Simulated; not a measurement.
# Te6Mo6Ag, r2SCAN: a self-consistent calculation at fixed positions

Program: an electronic-structure code (development build), plane waves with its own PAW datasets. The cell is strained, with displaced atoms. It was generated, and needn't be a real material.

## Input

Lengths are in Å, energies in eV and positions fractional. Keys for the starting density, mixing and convergence are left out.

```yaml
crystal:
  lattice:
    - [0.001796, 4.471711, -0.023548]
    - [8.458741, -2.232438, 0.051094]
    - [4.221335, 0.042826, -7.649464]
  atoms:
    - { symbol: Te, position: [0.8633, 0.764711, 0.63967] }
    - { symbol: Te, position: [0.113098, 0.228241, 0.355508] }
    - { symbol: Mo, position: [0.694542, 0.42918, 0.696635] }
    - { symbol: Mo, position: [0.269538, 0.564452, 0.314819] }
    - { symbol: Ag, position: [0.001501, 0.992203, 0.005317] }
    - { symbol: Mo, position: [0.861805, 0.707426, 0.370778] }
    - { symbol: Mo, position: [0.170868, 0.30314, 0.640561] }
    - { symbol: Te, position: [0.816376, 0.629094, 0.105406] }
    - { symbol: Te, position: [0.173917, 0.34262, 0.907796] }
    - { symbol: Te, position: [0.546955, 0.076924, 0.758044] }
    - { symbol: Te, position: [0.48788, 0.92861, 0.247905] }
    - { symbol: Mo, position: [0.703461, 0.369967, 0.43297] }
    - { symbol: Mo, position: [0.343496, 0.63519, 0.565052] }
kpoints:
  mp_grid: { grid: [4, 3, 3], shift: [0.5, 0.0, 0.5] }
magnetization:
  spin_polarized: false
scf:
  occupations: { method: fermi_dirac }
  lower_state_search: "off"
hamiltonian:
  pseudopotentials: { kind: paw }
  xc: r2scan
basis:
  ecutwfc: 500
```

## Result

- Free energy: -79379.0344 eV per cell, -6106.0796 eV per atom (its zero depends on the PAW datasets)
- Energy extrapolated to zero smearing: -79378.9604 eV per cell
- Valence electrons: 199
- k-points at the start of the run: 18
- Spin: not polarised

Electrons near each atom are the smooth valence density's integral over a sphere (radii in Å: Te 1.40, Mo 1.40, Ag 1.40). The spheres may overlap, only waves up to 11 Å⁻¹ are summed, and the values aren't ionic charges.

| Atom | Electrons |
|---|---|
| Te 1 | 14.42 |
| Te 2 | 14.29 |
| Mo 3 | 13.20 |
| Mo 4 | 13.13 |
| Ag 5 | 18.19 |
| Mo 6 | 13.16 |
| Mo 7 | 13.24 |
| Te 8 | 14.37 |
| Te 9 | 14.42 |
| Te 10 | 14.31 |
| Te 11 | 14.31 |
| Mo 12 | 13.11 |
| Mo 13 | 13.20 |

Long-wave Fourier components of the smooth valence density, as its integral over the cell times exp(-iG·r), in electrons:

| h k l | d, Å | Re | Im |
|---|---|---|---|
| 0 0 1 | 7.669 | -25.1 | -1.07 |
| 0 1 0 | 7.426 | -18.5 | -1.04 |
| 0 1 1 | 7.389 | 54.3 | -3.13 |
| 0 1 -1 | 4.387 | 6.41 | -2.17 |
| 0 1 2 | 4.364 | 21.5 | 3.71 |
| 1 -1 0 | 4.287 | 22.7 | 1.35 |
| 1 0 0 | 4.277 | 17.3 | 3.57 |
| 0 2 1 | 4.230 | 20.3 | -2.46 |
| 1 0 1 | 3.995 | 10.7 | -6.32 |
| 1 -1 -1 | 3.964 | 6.54 | -5.25 |
| 0 0 2 | 3.834 | -8.62 | 0.45 |
| 0 2 0 | 3.713 | -3.50 | 0.69 |
| 0 2 2 | 3.695 | -11.8 | -1.53 |
| 1 -1 1 | 3.553 | 14.9 | 1.49 |

This state isn't known to be the ground state.
